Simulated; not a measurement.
# CoO3Ca, r2SCAN: a self-consistent calculation at fixed positions

Program: an electronic-structure code (development build), plane waves with its own PAW datasets. The cell is a known structure type with other elements put in, at an estimated volume. It was generated, and needn't be a real material.

## Input

Lengths are in Å, energies in eV and positions fractional. Keys for the starting density, mixing and convergence are left out.

```yaml
crystal:
  lattice:
    - [3.82639099, 0.0, 0.0]
    - [0.0, 3.82639099, 0.0]
    - [0.0, 0.0, 3.82639099]
  atoms:
    - { symbol: Co, position: [0.0, 0.0, 0.0], spin: 5.0 }
    - { symbol: O, position: [0.5, 0.0, 0.0] }
    - { symbol: O, position: [0.0, 0.5, 0.0] }
    - { symbol: O, position: [0.0, 0.0, 0.5] }
    - { symbol: Ca, position: [0.5, 0.5, 0.5] }
kpoints:
  mp_grid: { grid: [5, 5, 5], shift: [0.0, 0.0, 0.0] }
magnetization:
  spin_polarized: true
scf:
  occupations: { method: fermi_dirac }
  lower_state_search: "off"
hamiltonian:
  pseudopotentials: { kind: paw }
  xc: r2scan
basis:
  ecutwfc: 500
```

## Result

- Free energy: -8660.5524 eV per cell, -1732.1105 eV per atom (its zero depends on the PAW datasets)
- Energy extrapolated to zero smearing: -8660.5040 eV per cell
- Valence electrons: 45
- k-points at the start of the run: 10
- Spin: collinear
- Total spin moment of the cell: about 2.9 μB

Electrons near each atom are the smooth valence density's integral over a sphere (radii in Å: Co 1.39, O 0.95, Ca 1.40). The spheres may overlap, only waves up to 11 Å⁻¹ are summed, and the values aren't ionic charges. The spin moments are the program's own, from other spheres that don't overlap.

| Atom | Electrons | Spin moment, μB |
|---|---|---|
| Co 1 | 17.56 | 2.22 |
| O 2 | 5.67 | 0.16 |
| O 3 | 5.67 | 0.16 |
| O 4 | 5.67 | 0.16 |
| Ca 5 | 8.34 | 0.00 |

Long-wave Fourier components of the smooth valence density, as the integral over the cell of the density times exp(-iG·r), in electrons:

| h k l | d, Å | Re | Im |
|---|---|---|---|
| 0 0 1 | 3.826 | 12.0 | 0.00 |
| 0 1 0 | 3.826 | 12.0 | 0.00 |
| 1 0 0 | 3.826 | 12.0 | 0.00 |
| 0 1 1 | 2.706 | 12.5 | 0.00 |
| 0 1 -1 | 2.706 | 12.5 | 0.00 |
| 1 0 1 | 2.706 | 12.5 | 0.00 |
| 1 0 -1 | 2.706 | 12.5 | 0.00 |
| 1 1 0 | 2.706 | 12.5 | 0.00 |
| 1 -1 0 | 2.706 | 12.5 | 0.00 |
| 1 1 1 | 2.209 | -4.13 | 0.00 |
| 1 1 -1 | 2.209 | -4.13 | 0.00 |
| 1 -1 1 | 2.209 | -4.13 | 0.00 |
| 1 -1 -1 | 2.209 | -4.13 | 0.00 |
| 0 0 2 | 1.913 | 20.9 | 0.00 |

This state isn't known to be the ground state.
